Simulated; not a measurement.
# Ce2Ag2Ge2, r2SCAN: a self-consistent calculation at fixed positions

Program: an electronic-structure code (development build), plane waves with its own PAW datasets. The cell is a slab in vacuum. It was generated, and needn't be a real material.

## Input

Lengths are in Å, energies in eV and positions fractional. Keys for the starting density, mixing and convergence are left out.

```yaml
crystal:
  lattice:
    - [4.812354, 0.0, 0.0]
    - [-0.020546, -7.718992, 0.0]
    - [0.0, 0.0, 20.2107254]
  atoms:
    - { symbol: Ce, position: [0.248536, 0.260979, 0.50103778], spin: 1.0 }
    - { symbol: Ce, position: [0.26963, 0.772545, 0.49596435], spin: 1.0 }
    - { symbol: Ag, position: [0.724635, 0.013843, 0.57943123], spin: 0.0 }
    - { symbol: Ag, position: [0.733408, 0.510836, 0.43129609], spin: 0.0 }
    - { symbol: Ge, position: [0.737265, 0.491259, 0.56101653], spin: 0.0 }
    - { symbol: Ge, position: [0.746728, 0.949483, 0.42056877], spin: 0.0 }
kpoints:
  mp_grid: { grid: [4, 3, 1], shift: [0.5, 0.0, 0.0] }
magnetization:
  spin_polarized: true
scf:
  occupations: { method: fermi_dirac, width: 0.0839 }
hamiltonian:
  pseudopotentials: { kind: paw }
  xc: r2scan
efield:
  axis: 3
  dipole_correction: true
  amplitude: -0.209
basis:
  ecutwfc: 500
```

## Result

- Free energy: -36989.9160 eV per cell, -6164.9860 eV per atom (its zero depends on the PAW datasets)
- Energy extrapolated to zero smearing: -36989.8529 eV per cell
- Valence electrons: 90
- k-points at the start of the run: 6
- Spin: collinear
- Total spin moment of the cell: about 3.4 μB

Electrons near each atom are the smooth valence density's integral over a sphere (radii in Å: Ce 1.40, Ag 1.40, Ge 1.40). The spheres may overlap, only waves up to 11 Å⁻¹ are summed, and the values aren't ionic charges. The spin moments are the program's own, from other spheres that don't overlap.

| Atom | Electrons | Spin moment, μB |
|---|---|---|
| Ce 1 | 9.22 | 1.18 |
| Ce 2 | 9.22 | 1.17 |
| Ag 3 | 17.92 | 0.03 |
| Ag 4 | 18.01 | 0.01 |
| Ge 5 | 12.70 | 0.02 |
| Ge 6 | 12.59 | 0.23 |

Long-wave Fourier components of the smooth valence density, as the integral over the cell of the density times exp(-iG·r), in electrons:

| h k l | d, Å | Re | Im |
|---|---|---|---|
| 0 0 1 | 20.211 | -82.0 | -0.47 |
| 0 0 2 | 10.105 | 60.3 | 0.81 |
| 0 1 0 | 7.719 | 0.11 | 3.02 |
| 0 1 1 | 7.211 | 4.78 | 2.17 |
| 0 1 -1 | 7.211 | -2.77 | -7.39 |
| 0 0 3 | 6.737 | -31.4 | -0.93 |
| 0 1 2 | 6.134 | -10.3 | -6.60 |
| 0 1 -2 | 6.134 | 2.77 | 9.65 |
| 0 1 3 | 5.076 | 14.4 | 8.99 |
| 0 1 -3 | 5.076 | -0.92 | -9.19 |
| 0 0 4 | 5.053 | 2.74 | 0.76 |
| 1 0 0 | 4.812 | -6.37 | 40.0 |
| 1 0 1 | 4.681 | 5.91 | -35.0 |
| 1 0 -1 | 4.681 | 5.58 | -33.5 |

This state isn't known to be the ground state. An open f shell has many self-consistent states, and a run often ends in a higher one.
